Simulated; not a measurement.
# Nd2Cr4, a composed functional: a self-consistent calculation at fixed positions

Program: an electronic-structure code (development build), plane waves with its own PAW datasets. The cell is a known structure type with other elements put in, then strained and with its atoms displaced. It was generated, and needn't be a real material.

## Input

Lengths are in Å, energies in eV and positions fractional. Keys for the starting density, mixing and convergence are left out.

```yaml
crystal:
  lattice:
    - [-0.059177, 3.889264, 3.946579]
    - [3.684223, 0.067656, 3.819745]
    - [3.666602, 3.744809, 0.085277]
  atoms:
    - { symbol: Nd, position: [0.971719, 0.011435, 0.07395] }
    - { symbol: Nd, position: [0.254434, 0.26168, 0.29202] }
    - { symbol: Cr, position: [0.609697, 0.614203, 0.688899] }
    - { symbol: Cr, position: [0.135119, 0.637569, 0.604172] }
    - { symbol: Cr, position: [0.601872, 0.651799, 0.146611] }
    - { symbol: Cr, position: [0.588269, 0.163641, 0.651705] }
kpoints:
  mp_grid: { grid: [4, 4, 4], shift: [0.5, 0.5, 0.0] }
magnetization:
  spin_polarized: false
scf:
  occupations: { method: fermi_dirac }
  lower_state_search: "off"
hamiltonian:
  pseudopotentials: { kind: paw }
  xc:
    exchange: { pbe: { weight: 1.0, kappa: 0.841, mu: 0.1856 } }
    correlation: lyp
basis:
  ecutwfc: 420
```

## Result

- Free energy: -28040.5627 eV per cell, -4673.4271 eV per atom (its zero depends on the PAW datasets)
- Energy extrapolated to zero smearing: -28040.0792 eV per cell
- Valence electrons: 84
- k-points at the start of the run: 32
- Spin: not polarised

Electrons near each atom are the smooth valence density's integral over a sphere (radii in Å: Nd 1.40, Cr 1.40). The spheres may overlap, only waves up to 11 Å⁻¹ are summed, and the values aren't ionic charges.

| Atom | Electrons |
|---|---|
| Nd 1 | 11.78 |
| Nd 2 | 11.78 |
| Cr 3 | 13.42 |
| Cr 4 | 13.48 |
| Cr 5 | 13.48 |
| Cr 6 | 13.47 |

Long-wave Fourier components of the smooth valence density, as its integral over the cell times exp(-iG·r), in electrons:

| h k l | d, Å | Re | Im |
|---|---|---|---|
| 1 0 0 | 4.484 | -11.2 | 3.69 |
| 1 1 1 | 4.390 | -4.78 | -9.78 |
| 0 1 0 | 4.292 | -8.01 | 5.63 |
| 0 0 1 | 4.264 | -7.07 | 4.43 |
| 1 1 0 | 3.836 | 3.22 | 1.83 |
| 1 0 1 | 3.778 | -3.40 | 0.54 |
| 0 1 1 | 3.704 | 3.84 | -2.28 |
| 2 1 1 | 2.770 | 11.3 | -1.00 |
| 1 0 -1 | 2.678 | 8.63 | 11.4 |
| 1 -1 0 | 2.672 | 11.4 | 0.47 |
| 1 2 1 | 2.651 | 10.3 | -3.13 |
| 0 1 -1 | 2.620 | 9.17 | 6.09 |
| 1 1 2 | 2.619 | 9.45 | -1.44 |
| 2 1 0 | 2.350 | 15.8 | 16.1 |

This state isn't known to be the ground state.
